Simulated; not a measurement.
# As4Sb4SnS2, r2SCAN: a self-consistent calculation at fixed positions

Program: an electronic-structure code (development build), plane waves with its own PAW datasets. The cell is a stack of two films. It was generated, and needn't be a real material.

## Input

Lengths are in Å, energies in eV and positions fractional. Keys for the starting density, mixing and convergence are left out.

```yaml
crystal:
  lattice:
    - [4.040918, -0.001184, -0.014835]
    - [-1.888318, 3.341058, 0.0217]
    - [-0.07811, 0.092002, 20.903877]
  atoms:
    - { symbol: As, position: [0.883914, 0.788997, 0.051921] }
    - { symbol: As, position: [0.58842, 0.152197, 0.223522] }
    - { symbol: As, position: [0.294107, 0.468816, 0.410745] }
    - { symbol: As, position: [0.055373, 0.843478, 0.58808] }
    - { symbol: Sb, position: [0.217893, 0.42431, 0.143285] }
    - { symbol: Sb, position: [0.020045, 0.823608, 0.316633] }
    - { symbol: Sb, position: [0.757233, 0.214397, 0.494234] }
    - { symbol: Sb, position: [0.430703, 0.511436, 0.700962] }
    - { symbol: Sn, position: [0.551805, 0.753175, 0.86598] }
    - { symbol: S, position: [0.892659, 0.310265, 0.921991] }
    - { symbol: S, position: [0.183504, 0.990149, 0.803684] }
kpoints:
  mp_grid: { grid: [5, 5, 1], shift: [0.0, 0.5, 0.0] }
magnetization:
  spin_polarized: false
scf:
  occupations: { method: cold, width: 0.0328 }
  lower_state_search: "off"
hamiltonian:
  pseudopotentials: { kind: paw }
  xc: r2scan
basis:
  ecutwfc: 500
```

## Result

- Free energy: -53301.8050 eV per cell, -4845.6186 eV per atom (its zero depends on the PAW datasets)
- Energy extrapolated to zero smearing: -53301.8043 eV per cell
- Valence electrons: 146
- k-points at the start of the run: 13
- Spin: not polarised

Electrons near each atom are the smooth valence density's integral over a sphere (radii in Å: As 1.40, Sb 1.40, Sn 1.40, S 1.32). The spheres may overlap, only waves up to 11 Å⁻¹ are summed, and the values aren't ionic charges.

| Atom | Electrons |
|---|---|
| As 1 | 13.66 |
| As 2 | 13.97 |
| As 3 | 13.98 |
| As 4 | 13.72 |
| Sb 5 | 12.97 |
| Sb 6 | 12.93 |
| Sb 7 | 12.99 |
| Sb 8 | 12.79 |
| Sn 9 | 12.38 |
| S 10 | 5.45 |
| S 11 | 5.38 |

Long-wave Fourier components of the smooth valence density, as its integral over the cell times exp(-iG·r), in electrons:

| h k l | d, Å | Re | Im |
|---|---|---|---|
| 0 0 1 | 20.903 | -8.43 | -12.4 |
| 0 0 2 | 10.451 | -2.32 | -2.59 |
| 0 0 3 | 6.968 | -12.0 | -0.77 |
| 0 0 4 | 5.226 | -10.1 | -0.96 |
| 0 0 5 | 4.181 | -7.22 | -11.8 |
| 1 0 0 | 3.517 | 4.77 | -4.43 |
| 0 0 6 | 3.484 | -3.74 | -18.8 |
| 1 0 -1 | 3.470 | -3.18 | 17.9 |
| 1 0 1 | 3.467 | -3.86 | -0.70 |
| 1 -1 0 | 3.397 | 12.4 | 3.44 |
| 1 -1 -1 | 3.359 | 12.4 | -4.87 |
| 1 -1 1 | 3.347 | 2.13 | 16.5 |
| 0 1 0 | 3.340 | -5.37 | 10.0 |
| 1 0 -2 | 3.336 | 21.8 | 21.6 |

This state isn't known to be the ground state.
